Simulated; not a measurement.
# Ni8Cu2Si2, PBEsol: a self-consistent calculation at fixed positions

Program: an electronic-structure code (development build), plane waves with its own PAW datasets. The cell is a crystal's, with a point defect. It was generated, and needn't be a real material.

## Input

Lengths are in Å, energies in eV and positions fractional. Keys for the starting density, mixing and convergence are left out.

```yaml
crystal:
  lattice:
    - [4.947745, -0.063678, -0.097547]
    - [-2.529019, 4.312458, 0.045019]
    - [-2.627393, 1.452706, 6.809296]
  atoms:
    - { symbol: Ni, position: [0.993829, 0.987533, 0.997108] }
    - { symbol: Cu, position: [0.483218, 0.47457, 0.495628] }
    - { symbol: Ni, position: [0.919081, 0.064814, 0.304739] }
    - { symbol: Ni, position: [0.934804, 0.565908, 0.309544] }
    - { symbol: Ni, position: [0.426156, 0.063407, 0.318567] }
    - { symbol: Ni, position: [0.068735, 0.937347, 0.705067] }
    - { symbol: Ni, position: [0.59012, 0.931406, 0.701235] }
    - { symbol: Ni, position: [0.038735, 0.423438, 0.683643] }
    - { symbol: Si, position: [0.162505, 0.822564, 0.506158] }
    - { symbol: Si, position: [0.822399, 0.159791, 0.49023] }
    - { symbol: Ni, position: [0.35835, 0.640055, 0.067971] }
    - { symbol: Cu, position: [0.663647, 0.351686, 0.936309] }
kpoints:
  mp_grid: { grid: [5, 4, 3], shift: [0.5, 0.5, 0.0] }
magnetization:
  spin_polarized: false
scf:
  occupations: { method: fermi_dirac }
  lower_state_search: "off"
hamiltonian:
  pseudopotentials: { kind: paw }
  xc: pbesol
basis:
  ecutwfc: 420
```

## Result

- Free energy: -60852.1671 eV per cell, -5071.0139 eV per atom (its zero depends on the PAW datasets)
- Energy extrapolated to zero smearing: -60852.0197 eV per cell
- Valence electrons: 190
- k-points at the start of the run: 30
- Spin: not polarised

Electrons near each atom are the smooth valence density's integral over a sphere (radii in Å: Ni 1.38, Cu 1.40, Si 1.40). The spheres may overlap, only waves up to 11 Å⁻¹ are summed, and the values aren't ionic charges.

| Atom | Electrons |
|---|---|
| Ni 1 | 17.54 |
| Cu 2 | 18.40 |
| Ni 3 | 18.48 |
| Ni 4 | 18.59 |
| Ni 5 | 18.72 |
| Ni 6 | 18.35 |
| Ni 7 | 18.54 |
| Ni 8 | 18.62 |
| Si 9 | 6.75 |
| Si 10 | 7.53 |
| Ni 11 | 17.05 |
| Cu 12 | 18.11 |

Long-wave Fourier components of the smooth valence density, as its integral over the cell times exp(-iG·r), in electrons:

| h k l | d, Å | Re | Im |
|---|---|---|---|
| 0 0 1 | 6.758 | -11.0 | 0.51 |
| 1 -1 -1 | 4.263 | 10.3 | -0.18 |
| 0 1 0 | 4.189 | 10.6 | -3.24 |
| 1 0 0 | 4.115 | 12.8 | 5.89 |
| 1 0 -1 | 3.957 | 5.10 | 0.30 |
| 0 1 1 | 3.939 | 2.42 | 6.27 |
| 1 -1 0 | 3.934 | -0.28 | -0.47 |
| 0 0 2 | 3.379 | -11.7 | 4.86 |
| 1 -1 -2 | 3.348 | -3.28 | -1.70 |
| 0 1 -1 | 3.274 | 4.31 | 1.48 |
| 1 0 1 | 3.194 | 1.30 | 5.55 |
| 1 0 -2 | 2.981 | -9.29 | -1.05 |
| 0 1 2 | 2.940 | -10.9 | 0.42 |
| 1 -1 1 | 2.911 | -6.30 | 0.16 |

This state isn't known to be the ground state.
